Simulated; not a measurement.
# WCl5, PBE: a self-consistent calculation at fixed positions

Program: an electronic-structure code (development build), plane waves with its own PAW datasets. The system is an isolated atom, molecule or cluster in a periodic box.

## Input

Lengths are in Å, energies in eV and positions fractional. Keys for the starting density, mixing and convergence are left out.

```yaml
crystal:
  lattice:
    - [14.010253, 0.0, 0.0]
    - [0.0, 14.010253, 0.0]
    - [0.0, 0.0, 14.010253]
  atoms:
    - { symbol: W, position: [0.5, 0.5, 0.5], spin: 1 }
    - { symbol: Cl, position: [0.679659574, 0.5, 0.5] }
    - { symbol: Cl, position: [0.410170213, 0.655589756, 0.5] }
    - { symbol: Cl, position: [0.410170213, 0.344410244, 0.5] }
    - { symbol: Cl, position: [0.5, 0.5, 0.679659574] }
    - { symbol: Cl, position: [0.5, 0.5, 0.320340426] }
kpoints:
  mp_grid: { grid: [1, 1, 1], shift: [0.0, 0.0, 0.0] }
magnetization:
  spin_polarized: true
scf:
  occupations: { method: gaussian, width: 0.0154 }
hamiltonian:
  pseudopotentials: { kind: paw }
  xc: pbe
total_charge: 1
basis:
  ecutwfc: 420
```

## Result

- Free energy: -15777.9948 eV per cell, -2629.6658 eV per atom (its zero depends on the PAW datasets)
- Energy extrapolated to zero smearing: -15777.9948 eV per cell
- Valence electrons: 48
- k-points at the start of the run: 1
- Spin: collinear, with every site's spin moment under 0.01 μB

Electrons near each atom are the smooth valence density's integral over a sphere (radii in Å: W 1.40, Cl 1.28). The spheres may overlap, only waves up to 11 Å⁻¹ are summed, and the values aren't ionic charges.

| Atom | Electrons |
|---|---|
| W 1 | 11.68 |
| Cl 2 | 5.99 |
| Cl 3 | 5.99 |
| Cl 4 | 5.99 |
| Cl 5 | 6.00 |
| Cl 6 | 6.00 |

Long-wave Fourier components of the smooth valence density, as its integral over the cell times exp(-iG·r), in electrons:

| h k l | d, Å | Re | Im |
|---|---|---|---|
| 0 0 1 | 14.010 | -38.8 | 0.00 |
| 0 1 0 | 14.010 | -40.6 | 0.00 |
| 1 0 0 | 14.010 | -40.6 | -1.08 |
| 0 1 1 | 9.907 | 31.9 | 0.00 |
| 0 1 -1 | 9.907 | 31.9 | 0.00 |
| 1 0 1 | 9.907 | 31.9 | 1.05 |
| 1 0 -1 | 9.907 | 31.9 | 1.05 |
| 1 1 0 | 9.907 | 34.5 | -1.93 |
| 1 -1 0 | 9.907 | 34.5 | -1.93 |
| 1 1 1 | 8.089 | -26.3 | 1.87 |
| 1 1 -1 | 8.089 | -26.3 | 1.87 |
| 1 -1 1 | 8.089 | -26.3 | 1.87 |
| 1 -1 -1 | 8.089 | -26.3 | 1.87 |
| 0 0 2 | 7.005 | 22.2 | 0.00 |

This state isn't known to be the ground state.
